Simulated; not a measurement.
# C4Ni2Fe4, PBE: a self-consistent calculation at fixed positions

Program: an electronic-structure code (development build), plane waves with its own PAW datasets. The cell is a known structure type with other elements put in, at an estimated volume. It was generated, and needn't be a real material.

## Input

Lengths are in Å, energies in eV and positions fractional. Keys for the starting density, mixing and convergence are left out.

```yaml
crystal:
  lattice:
    - [4.307487, 0.0, 0.0]
    - [0.0, 3.43526, 0.0]
    - [0.0, 0.0, 5.86417]
  atoms:
    - { symbol: C, position: [0.25, 0.5, 0.803] }
    - { symbol: C, position: [0.75, 0.5, 0.197] }
    - { symbol: Ni, position: [0.0, 0.0, 0.0] }
    - { symbol: Ni, position: [0.5, 0.0, 0.0] }
    - { symbol: Fe, position: [0.25, 0.5, 0.154] }
    - { symbol: Fe, position: [0.75, 0.5, 0.846] }
    - { symbol: Fe, position: [0.0, 0.5, 0.5] }
    - { symbol: Fe, position: [0.5, 0.5, 0.5] }
    - { symbol: C, position: [0.25, 0.0, 0.374] }
    - { symbol: C, position: [0.75, 0.0, 0.626] }
kpoints:
  mp_grid: { grid: [4, 5, 3], shift: [0.0, 0.0, 0.0] }
magnetization:
  spin_polarized: false
scf:
  occupations: { method: gaussian, width: 0.0573 }
  lower_state_search: "off"
hamiltonian:
  pseudopotentials: { kind: paw }
  xc: pbe
basis:
  ecutwfc: 420
```

## Result

- Free energy: -30594.6911 eV per cell, -3059.4691 eV per atom (its zero depends on the PAW datasets)
- Energy extrapolated to zero smearing: -30594.6835 eV per cell
- Valence electrons: 116
- k-points at the start of the run: 18
- Spin: not polarised

Electrons near each atom are the smooth valence density's integral over a sphere (radii in Å: C 1.06, Ni 1.38, Fe 1.40). The spheres may overlap, only waves up to 11 Å⁻¹ are summed, and the values aren't ionic charges.

| Atom | Electrons |
|---|---|
| C 1 | 3.71 |
| C 2 | 3.71 |
| Ni 3 | 18.72 |
| Ni 4 | 18.72 |
| Fe 5 | 17.04 |
| Fe 6 | 17.04 |
| Fe 7 | 16.95 |
| Fe 8 | 16.95 |
| C 9 | 3.60 |
| C 10 | 3.60 |

Long-wave Fourier components of the smooth valence density, as its integral over the cell times exp(-iG·r), in electrons:

| h k l | d, Å | Re | Im |
|---|---|---|---|
| 0 0 1 | 5.864 | 18.0 | 0.00 |
| 1 0 1 | 3.472 | -19.1 | 0.00 |
| 1 0 -1 | 3.472 | 19.1 | 0.00 |
| 0 1 0 | 3.435 | -20.2 | 0.00 |
| 0 1 1 | 2.964 | 32.3 | 0.00 |
| 0 1 -1 | 2.964 | 32.3 | 0.00 |
| 0 0 2 | 2.932 | 37.9 | 0.00 |
| 1 1 1 | 2.442 | 10.8 | 0.00 |
| 1 1 -1 | 2.442 | -10.8 | 0.00 |
| 1 -1 1 | 2.442 | 10.8 | 0.00 |
| 1 -1 -1 | 2.442 | -10.8 | 0.00 |
| 1 0 2 | 2.424 | -13.2 | 0.00 |
| 1 0 -2 | 2.424 | 13.2 | 0.00 |
| 0 1 2 | 2.230 | 13.2 | 0.00 |

This state isn't known to be the ground state.
